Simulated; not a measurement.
# ZrPr, PBE0: a self-consistent calculation at fixed positions

Program: an electronic-structure code (development build), plane waves with its own PAW datasets. The cell is a known structure type with other elements put in, at an estimated volume. It was generated, and needn't be a real material.

## Input

Lengths are in Å, energies in eV and positions fractional. Keys for the starting density, mixing and convergence are left out.

```yaml
crystal:
  lattice:
    - [0.0, 2.908009, 2.908009]
    - [2.908009, 0.0, 2.908009]
    - [2.908009, 2.908009, 0.0]
  atoms:
    - { symbol: Zr, position: [0.0, 0.0, 0.0] }
    - { symbol: Pr, position: [0.5, 0.5, 0.5], spin: 2.0 }
kpoints:
  mp_grid: { grid: [3, 3, 3], shift: [0, 0, 0] }
magnetization:
  spin_polarized: true
scf:
  occupations: { method: fermi_dirac }
hamiltonian:
  pseudopotentials: { kind: paw }
  xc: pbe0
basis:
  ecutwfc: 420
```

## Result

The hybrid ran on the mesh above. Its free energy and density were then corrected to a 5×5×5 mesh, by adding the change that a PBE run showed between the two meshes.

- Free energy: -11119.5279 eV per cell, -5559.7639 eV per atom (its zero depends on the PAW datasets)
- Valence electrons: 25
- Spin: collinear
- Total spin moment of the cell: about 4.7 μB

Electrons near each atom are the smooth valence density's integral over a sphere (radii in Å: Zr 1.40, Pr 1.40). The spheres may overlap, only waves up to 11 Å⁻¹ are summed, and the values aren't ionic charges. The spin moments are the program's own, from other spheres that don't overlap.

| Atom | Electrons | Spin moment, μB |
|---|---|---|
| Zr 1 | 10.28 | 1.13 |
| Pr 2 | 10.81 | 2.52 |

Long-wave Fourier components of the smooth valence density, as its integral over the cell times exp(-iG·r), in electrons:

| h k l | d, Å | Re | Im |
|---|---|---|---|
| 0 1 0 | 3.358 | 0.18 | 0.00 |
| 1 0 0 | 3.358 | 0.18 | 0.00 |
| 1 1 1 | 3.358 | 0.18 | 0.00 |
| 0 0 1 | 3.358 | 0.18 | 0.00 |
| 0 1 1 | 2.908 | 10.9 | 0.00 |
| 1 0 1 | 2.908 | 10.9 | 0.00 |
| 1 1 0 | 2.908 | 11.0 | 0.00 |
| 0 1 -1 | 2.056 | 5.97 | 0.00 |
| 1 0 -1 | 2.056 | 5.95 | 0.00 |
| 1 1 2 | 2.056 | 5.95 | 0.00 |
| 1 2 1 | 2.056 | 5.98 | 0.00 |
| 1 -1 0 | 2.056 | 5.96 | 0.00 |
| 2 1 1 | 2.056 | 5.99 | 0.00 |
| 2 2 1 | 1.754 | 0.85 | 0.00 |

This state isn't known to be the ground state. A hybrid can settle in a wrong state on a partly filled d or f shell, so these values are doubtful.
